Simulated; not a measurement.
# O2PSH, HSE06: a self-consistent calculation at fixed positions

Program: an electronic-structure code (development build), plane waves with its own PAW datasets. The system is an isolated atom, molecule or cluster in a periodic box.

## Input

Lengths are in Å, energies in eV and positions fractional. Keys for the starting density, mixing and convergence are left out.

```yaml
crystal:
  lattice:
    - [11.95923, 0.0, 0.0]
    - [0.0, 10.719359, 0.0]
    - [0.0, 0.0, 12.630936]
  atoms:
    - { symbol: O, position: [0.469924722, 0.444117933, 0.608236818] }
    - { symbol: O, position: [0.528704379, 0.553360854, 0.623095256] }
    - { symbol: P, position: [0.601925926, 0.555882067, 0.508235629] }
    - { symbol: S, position: [0.539077509, 0.537233349, 0.376904744] }
    - { symbol: H, position: [0.398074074, 0.471772026, 0.594628459] }
kpoints:
  mp_grid: { grid: [1, 1, 1], shift: [0, 0, 0] }
magnetization:
  spin_polarized: false
scf:
  occupations: { method: fixed }
hamiltonian:
  pseudopotentials: { kind: paw }
  xc: hse06
basis:
  ecutwfc: 420
```

## Result

- Free energy: -2804.1061 eV per cell, -560.8212 eV per atom (its zero depends on the PAW datasets)
- Valence electrons: 24
- k-points at the start of the run: 1
- Spin: not polarised

Electrons near each atom are the smooth valence density's integral over a sphere (radii in Å: O 0.95, P 1.39, S 1.32, H 0.66). The spheres may overlap, only waves up to 11 Å⁻¹ are summed, and the values aren't ionic charges.

| Atom | Electrons |
|---|---|
| O 1 | 6.01 |
| O 2 | 5.89 |
| P 3 | 5.48 |
| S 4 | 5.55 |
| H 5 | 1.18 |

Long-wave Fourier components of the smooth valence density, as its integral over the cell times exp(-iG·r), in electrons:

| h k l | d, Å | Re | Im |
|---|---|---|---|
| 0 0 1 | 12.631 | -18.3 | 4.59 |
| 1 0 0 | 11.959 | -21.6 | 3.65 |
| 0 1 0 | 10.719 | -21.7 | 2.61 |
| 1 0 1 | 8.684 | 17.3 | -7.55 |
| 1 0 -1 | 8.684 | 15.3 | 1.40 |
| 0 1 1 | 8.173 | 17.3 | -6.25 |
| 0 1 -1 | 8.173 | 15.7 | 2.18 |
| 1 1 0 | 7.982 | 17.6 | -5.31 |
| 1 -1 0 | 7.982 | 21.5 | -1.07 |
| 1 1 1 | 6.748 | -14.8 | 8.03 |
| 1 1 -1 | 6.748 | -11.4 | 0.52 |
| 1 -1 1 | 6.748 | -16.5 | 5.52 |
| 1 -1 -1 | 6.748 | -16.2 | -3.39 |
| 0 0 2 | 6.316 | 5.46 | -7.10 |

This state isn't known to be the ground state.
